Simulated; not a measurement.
# Si4Tb2C4, r2SCAN: a self-consistent calculation at fixed positions

Program: an electronic-structure code (development build), plane waves with its own PAW datasets. The cell is a known structure type with other elements put in, then strained and with its atoms displaced. It was generated, and needn't be a real material.

## Input

Lengths are in Å, energies in eV and positions fractional. Keys for the starting density, mixing and convergence are left out.

```yaml
crystal:
  lattice:
    - [6.056081, 0.000581, -7.7e-05]
    - [0.000581, 6.057066, 0.002016]
    - [-5.1e-05, 0.001326, 3.986597]
  atoms:
    - { symbol: Si, position: [0.35535, 0.861395, 0.521768] }
    - { symbol: Si, position: [0.128423, 0.365922, 0.521922] }
    - { symbol: Si, position: [0.629403, 0.141735, 0.505424] }
    - { symbol: Si, position: [0.862026, 0.637525, 0.489234] }
    - { symbol: Tb, position: [0.997792, 0.992258, 0.006354], spin: 6.0 }
    - { symbol: Tb, position: [0.490649, 0.518682, 0.993774], spin: -6.0 }
    - { symbol: C, position: [0.166019, 0.645694, 0.49032] }
    - { symbol: C, position: [0.328873, 0.146611, 0.489153] }
    - { symbol: C, position: [0.844944, 0.340596, 0.498722] }
    - { symbol: C, position: [0.666538, 0.842972, 0.519563] }
kpoints:
  mp_grid: { grid: [3, 3, 5], shift: [0.0, 0.0, 0.0] }
magnetization:
  spin_polarized: true
scf:
  occupations: { method: fermi_dirac, width: 0.0338 }
hamiltonian:
  pseudopotentials: { kind: paw }
  xc: r2scan
basis:
  ecutwfc: 500
```

## Result

- Free energy: -23473.9251 eV per cell, -2347.3925 eV per atom (its zero depends on the PAW datasets)
- Energy extrapolated to zero smearing: -23473.9131 eV per cell
- Valence electrons: 70
- k-points at the start of the run: 23
- Spin: collinear
- Total spin moment of the cell: about -0.1 μB

Electrons near each atom are the smooth valence density's integral over a sphere (radii in Å: Si 1.40, Tb 1.40, C 1.06). The spheres may overlap, only waves up to 11 Å⁻¹ are summed, and the values aren't ionic charges. The spin moments are the program's own, from other spheres that don't overlap.

| Atom | Electrons | Spin moment, μB |
|---|---|---|
| Si 1 | 4.83 | 0.00 |
| Si 2 | 5.04 | 0.00 |
| Si 3 | 4.63 | 0.00 |
| Si 4 | 4.82 | 0.00 |
| Tb 5 | 16.79 | 5.76 |
| Tb 6 | 16.80 | -5.77 |
| C 7 | 4.29 | 0.00 |
| C 8 | 4.21 | -0.01 |
| C 9 | 4.26 | 0.00 |
| C 10 | 4.17 | 0.00 |

Long-wave Fourier components of the smooth valence density, as its integral over the cell times exp(-iG·r), in electrons:

| h k l | d, Å | Re | Im |
|---|---|---|---|
| 0 1 0 | 6.057 | 0.00 | 2.69 |
| 1 0 0 | 6.056 | 0.45 | -0.99 |
| 1 1 0 | 4.283 | 21.2 | -0.31 |
| 1 -1 0 | 4.282 | 21.0 | 2.25 |
| 0 0 1 | 3.987 | 8.32 | 0.42 |
| 0 1 1 | 3.331 | -0.07 | 1.41 |
| 1 0 -1 | 3.330 | -0.18 | 0.88 |
| 1 0 1 | 3.330 | -0.46 | -1.64 |
| 0 1 -1 | 3.329 | 0.36 | 2.83 |
| 0 2 0 | 3.029 | 18.9 | -1.84 |
| 2 0 0 | 3.028 | 17.8 | 1.80 |
| 1 1 1 | 2.919 | 27.2 | 0.05 |
| 1 -1 -1 | 2.919 | 27.5 | 1.32 |
| 1 1 -1 | 2.917 | 26.7 | 0.48 |

This state isn't known to be the ground state. An open f shell has many self-consistent states, and a run often ends in a higher one.
